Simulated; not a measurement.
# Li4O4V2, r2SCAN +U: a self-consistent calculation at fixed positions

Program: an electronic-structure code (development build), plane waves with its own PAW datasets. The cell is a known structure type with other elements put in, at an estimated volume. It was generated, and needn't be a real material.

## Input

Lengths are in Å, energies in eV and positions fractional. Keys for the starting density, mixing and convergence are left out.

```yaml
crystal:
  lattice:
    - [0.0, 2.84320145, 0.0]
    - [3.63565457, 0.0, 0.0]
    - [3.63565457, 2.84320045, -9.33286834]
  atoms:
    - { symbol: Li, position: [0.7187, 0.7187, 0.2813] }
    - { symbol: Li, position: [0.7187, 0.7187, 0.7813] }
    - { symbol: Li, position: [0.2813, 0.2813, 0.2187] }
    - { symbol: Li, position: [0.2813, 0.2813, 0.7187] }
    - { symbol: O, position: [0.6427, 0.1427, 0.3573] }
    - { symbol: O, position: [0.6427, 0.1427, 0.8573] }
    - { symbol: O, position: [0.3573, 0.8573, 0.1427] }
    - { symbol: O, position: [0.3573, 0.8573, 0.6427] }
    - { symbol: V, position: [0.0, 0.0, 0.0] }
    - { symbol: V, position: [0.0, 0.0, 0.5] }
  symmetry: { detect: false, time_reversal: true }
kpoints:
  mp_grid: { grid: [7, 5, 2], shift: [0.5, 0.0, 0.0] }
magnetization:
  spin_polarized: true
scf:
  occupations: { method: fermi_dirac, width: 0.1105 }
  lower_state_search: "off"
hamiltonian:
  pseudopotentials: { kind: paw }
  xc: r2scan
  hubbard:
    projectors: all-electron-ortho-atomic
    sites: [{ species: V, l: d, u_eff: 5.12 }]
basis:
  ecutwfc: 500
```

## Result

- Free energy: -8933.4422 eV per cell, -893.3442 eV per atom (its zero depends on the PAW datasets)
- Energy extrapolated to zero smearing: -8933.4417 eV per cell
- Valence electrons: 62
- k-points at the start of the run: 36
- Spin: collinear
- Total spin moment of the cell: about 0.0 μB

Electrons near each atom are the smooth valence density's integral over a sphere (radii in Å: Li 1.40, O 0.95, V 1.40). The spheres may overlap, only waves up to 11 Å⁻¹ are summed, and the values aren't ionic charges. The spin moments are the program's own, from other spheres that don't overlap.

| Atom | Electrons | Spin moment, μB |
|---|---|---|
| Li 1 | 4.05 | 0.00 |
| Li 2 | 4.05 | 0.00 |
| Li 3 | 4.05 | 0.00 |
| Li 4 | 4.05 | 0.00 |
| O 5 | 5.87 | 0.01 |
| O 6 | 5.87 | -0.01 |
| O 7 | 5.87 | -0.01 |
| O 8 | 5.87 | 0.01 |
| V 9 | 12.88 | -1.98 |
| V 10 | 12.88 | 1.98 |

Long-wave Fourier components of the smooth valence density, as its integral over the cell times exp(-iG·r), in electrons:

| h k l | d, Å | Re | Im |
|---|---|---|---|
| 0 0 2 | 4.666 | 7.38 | 0.00 |
| 0 1 0 | 3.388 | 28.8 | 0.00 |
| 0 1 2 | 3.388 | 28.8 | 0.00 |
| 0 1 3 | 2.868 | -0.06 | 0.00 |
| 0 1 -1 | 2.868 | 0.06 | 0.00 |
| 1 0 0 | 2.720 | 3.43 | 0.00 |
| 1 0 2 | 2.720 | 3.53 | 0.00 |
| 0 1 4 | 2.364 | 3.84 | 0.00 |
| 0 1 -2 | 2.364 | 3.84 | 0.00 |
| 0 0 4 | 2.333 | 5.03 | 0.00 |
| 1 1 2 | 2.240 | 5.42 | 0.00 |
| 1 -1 0 | 2.240 | 5.42 | 0.00 |
| 1 1 1 | 2.178 | 0.17 | 0.00 |
| 1 -1 -1 | 2.178 | -0.17 | 0.00 |

This state isn't known to be the ground state.
